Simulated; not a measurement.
# BiEuCl3, PBEsol: a self-consistent calculation at fixed positions

Program: an electronic-structure code (development build), plane waves with its own PAW datasets. The cell is a known structure type with other elements put in, at an estimated volume. It was generated, and needn't be a real material.

## Input

Lengths are in Å, energies in eV and positions fractional. Keys for the starting density, mixing and convergence are left out.

```yaml
crystal:
  lattice:
    - [5.366438, 0.0, 0.0]
    - [0.0, 5.366438, 0.0]
    - [0.0, 0.0, 5.396209]
  atoms:
    - { symbol: Bi, position: [0.0, 0.0, 0.0] }
    - { symbol: Eu, position: [0.5, 0.5, 0.512] }
    - { symbol: Cl, position: [0.5, 0.5, 0.974] }
    - { symbol: Cl, position: [0.0, 0.5, 0.5] }
    - { symbol: Cl, position: [0.5, 0.0, 0.5] }
kpoints:
  mp_grid: { grid: [4, 4, 4], shift: [0.5, 0.5, 0.0] }
magnetization:
  spin_polarized: false
scf:
  occupations: { method: fermi_dirac }
  lower_state_search: "off"
hamiltonian:
  pseudopotentials: { kind: paw }
  xc: pbesol
basis:
  ecutwfc: 420
```

## Result

- Free energy: -24087.9930 eV per cell, -4817.5986 eV per atom (its zero depends on the PAW datasets)
- Energy extrapolated to zero smearing: -24087.4660 eV per cell
- Valence electrons: 53
- k-points at the start of the run: 9
- Spin: not polarised

Electrons near each atom are the smooth valence density's integral over a sphere (radii in Å: Bi 1.40, Eu 1.40, Cl 1.28). The spheres may overlap, only waves up to 11 Å⁻¹ are summed, and the values aren't ionic charges.

| Atom | Electrons |
|---|---|
| Bi 1 | 12.57 |
| Eu 2 | 14.80 |
| Cl 3 | 6.23 |
| Cl 4 | 6.21 |
| Cl 5 | 6.21 |

Long-wave Fourier components of the smooth valence density, as its integral over the cell times exp(-iG·r), in electrons:

| h k l | d, Å | Re | Im |
|---|---|---|---|
| 0 0 1 | 5.396 | -7.50 | 1.99 |
| 0 1 0 | 5.366 | -7.44 | 0.00 |
| 1 0 0 | 5.366 | -7.44 | 0.00 |
| 0 1 1 | 3.805 | 16.6 | -1.65 |
| 0 1 -1 | 3.805 | 16.6 | 1.65 |
| 1 0 1 | 3.805 | 16.6 | -1.65 |
| 1 0 -1 | 3.805 | 16.6 | 1.65 |
| 1 1 0 | 3.795 | 16.5 | 0.00 |
| 1 -1 0 | 3.795 | 16.5 | 0.00 |
| 1 1 1 | 3.104 | 9.15 | 1.38 |
| 1 1 -1 | 3.104 | 9.15 | -1.38 |
| 1 -1 1 | 3.104 | 9.15 | 1.38 |
| 1 -1 -1 | 3.104 | 9.15 | -1.38 |
| 0 0 2 | 2.698 | 24.3 | -0.32 |

This state isn't known to be the ground state.
